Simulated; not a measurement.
# Re3B4, PBE with spin-orbit coupling: a self-consistent calculation at fixed positions

Program: an electronic-structure code (development build), plane waves with its own PAW datasets. The cell is a known structure type with other elements put in, at an estimated volume. It was generated, and needn't be a real material.

## Input

Lengths are in Å, energies in eV and positions fractional. Keys for the starting density, mixing and convergence are left out.

```yaml
crystal:
  lattice:
    - [0.0, 3.12905593, 0.0]
    - [3.04929761, 0.0, 0.0]
    - [1.52464881, 1.56452796, -6.76155612]
  atoms:
    - { symbol: Re, position: [0.0, 0.0, 0.0], spin: 2, spin_axis: [0.21457, 0.22018, -0.95157] }
    - { symbol: Re, position: [0.31247, 0.81247, 0.37506], spin: 2, spin_axis: [0.21457, 0.22018, -0.95157] }
    - { symbol: Re, position: [0.68753, 0.18753, 0.62494], spin: 2, spin_axis: [0.21457, 0.22018, -0.95157] }
    - { symbol: B, position: [0.4345, 0.4345, 0.131] }
    - { symbol: B, position: [0.5655, 0.5655, 0.869] }
    - { symbol: B, position: [0.13649, 0.63649, 0.72702] }
    - { symbol: B, position: [0.86351, 0.36351, 0.27298] }
kpoints:
  mp_grid: { grid: [6, 6, 3], shift: [0.0, 0.0, 0.0] }
magnetization:
  noncollinear: true
  spin_orbit: true
scf:
  occupations: { method: fermi_dirac }
hamiltonian:
  pseudopotentials: { kind: paw_fr }
  xc: pbe
basis:
  ecutwfc: 420
```

## Result

- Free energy: -33307.4648 eV per cell, -4758.2093 eV per atom (its zero depends on the PAW datasets)
- Energy extrapolated to zero smearing: -33307.3841 eV per cell
- Valence electrons: 57
- k-points at the start of the run: 56
- Spin: spinor wavefunctions, with every site's spin moment under 0.01 μB

Electrons near each atom are the smooth valence density's integral over a sphere (radii in Å: Re 1.40, B 1.15). The spheres may overlap, only waves up to 11 Å⁻¹ are summed, and the values aren't ionic charges.

| Atom | Electrons |
|---|---|
| Re 1 | 14.10 |
| Re 2 | 14.20 |
| Re 3 | 14.20 |
| B 4 | 3.57 |
| B 5 | 3.57 |
| B 6 | 3.42 |
| B 7 | 3.42 |

Long-wave Fourier components of the smooth valence density, as its integral over the cell times exp(-iG·r), in electrons:

| h k l | d, Å | Re | Im |
|---|---|---|---|
| 0 0 1 | 6.762 | -2.75 | 0.00 |
| 0 0 2 | 3.381 | 5.87 | 0.00 |
| 1 0 0 | 3.049 | 1.17 | 0.00 |
| 1 0 1 | 3.049 | 1.17 | 0.00 |
| 0 1 1 | 2.975 | 10.1 | 0.00 |
| 0 1 0 | 2.975 | 10.1 | 0.00 |
| 1 0 -1 | 2.571 | 17.0 | 0.00 |
| 1 0 2 | 2.571 | 17.0 | 0.00 |
| 0 1 2 | 2.526 | -4.64 | 0.00 |
| 0 1 -1 | 2.526 | -4.63 | 0.00 |
| 0 0 3 | 2.254 | 13.0 | 0.00 |
| 1 1 1 | 2.184 | -5.33 | 0.00 |
| 1 -1 0 | 2.184 | -5.33 | 0.00 |
| 1 -1 -1 | 2.078 | 12.8 | 0.00 |

This state isn't known to be the ground state.
